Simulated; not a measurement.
# Ba2Fe4S6, r2SCAN +U: a self-consistent calculation at fixed positions

Program: an electronic-structure code (development build), plane waves with its own PAW datasets. The cell matches entry 1527523 of the Crystallography Open Database, at 0.984 times its volume per atom.

## Input

Lengths are in Å, energies in eV and positions fractional. Keys for the starting density, mixing and convergence are left out.

```yaml
crystal:
  lattice:
    - [4.367958, 5.579111, 0.0]
    - [4.367958, -5.579111, 0.0]
    - [0.0, 0.0, -5.257364]
  atoms:
    - { symbol: Ba, position: [0.6859, 0.3141, 0.75] }
    - { symbol: Ba, position: [0.3141, 0.6859, 0.25] }
    - { symbol: Fe, position: [0.8464, 0.8464, 0.0] }
    - { symbol: Fe, position: [0.1536, 0.1536, 0.5] }
    - { symbol: Fe, position: [0.1536, 0.1536, 0.0] }
    - { symbol: Fe, position: [0.8464, 0.8464, 0.5] }
    - { symbol: S, position: [0.5842, 0.8306, 0.75] }
    - { symbol: S, position: [0.4158, 0.1694, 0.25] }
    - { symbol: S, position: [0.8306, 0.5842, 0.25] }
    - { symbol: S, position: [0.1694, 0.4158, 0.75] }
    - { symbol: S, position: [0.1147, 0.8853, 0.75] }
    - { symbol: S, position: [0.8853, 0.1147, 0.25] }
kpoints:
  mp_grid: { grid: [3, 3, 4], shift: [0.5, 0.5, 0.0] }
magnetization:
  spin_polarized: false
scf:
  occupations: { method: methfessel_paxton, width: 0.2315 }
  lower_state_search: "off"
hamiltonian:
  pseudopotentials: { kind: paw }
  xc: r2scan
  hubbard:
    projectors: all-electron-ortho-atomic
    sites: [{ species: Fe, l: d, u_eff: 3.33 }]
basis:
  ecutwfc: 500
```

## Result

- Free energy: -35306.0154 eV per cell, -2942.1679 eV per atom (its zero depends on the PAW datasets)
- Energy extrapolated to zero smearing: -35306.0187 eV per cell
- Valence electrons: 120
- k-points at the start of the run: 12
- Spin: not polarised

Electrons near each atom are the smooth valence density's integral over a sphere (radii in Å: Ba 1.40, Fe 1.40, S 1.32). The spheres may overlap, only waves up to 11 Å⁻¹ are summed, and the values aren't ionic charges.

| Atom | Electrons |
|---|---|
| Ba 1 | 7.30 |
| Ba 2 | 7.30 |
| Fe 3 | 16.03 |
| Fe 4 | 16.03 |
| Fe 5 | 16.03 |
| Fe 6 | 16.03 |
| S 7 | 5.44 |
| S 8 | 5.44 |
| S 9 | 5.44 |
| S 10 | 5.44 |
| S 11 | 5.57 |
| S 12 | 5.57 |

Eigenvalues of the Hubbard occupation matrices (for one spin):

- Fe 3 3d: 0.32 0.38 0.87 0.93 0.95
- Fe 4 3d: 0.32 0.38 0.87 0.93 0.95
- Fe 5 3d: 0.32 0.38 0.87 0.93 0.95
- Fe 6 3d: 0.32 0.38 0.87 0.93 0.95

Long-wave Fourier components of the smooth valence density, as its integral over the cell times exp(-iG·r), in electrons:

| h k l | d, Å | Re | Im |
|---|---|---|---|
| 0 1 0 | 6.879 | 31.4 | 0.00 |
| 1 0 0 | 6.879 | 31.4 | 0.00 |
| 1 -1 0 | 5.579 | 49.3 | 0.00 |
| 1 1 0 | 4.368 | -14.0 | 0.00 |
| 0 1 1 | 4.177 | 1.72 | 0.00 |
| 0 1 -1 | 4.177 | -1.72 | 0.00 |
| 1 0 1 | 4.177 | -1.72 | 0.00 |
| 1 0 -1 | 4.177 | 1.72 | 0.00 |
| 1 -1 1 | 3.826 | -0.54 | 0.00 |
| 1 -1 -1 | 3.826 | 0.54 | 0.00 |
| 0 2 0 | 3.439 | -22.6 | 0.00 |
| 2 0 0 | 3.439 | -22.6 | 0.00 |
| 1 -2 0 | 3.422 | 34.5 | 0.00 |
| 2 -1 0 | 3.422 | 34.5 | 0.00 |

A later search on this cell and these settings reached a state 9.1 meV per atom lower, so the state above isn't the ground state.
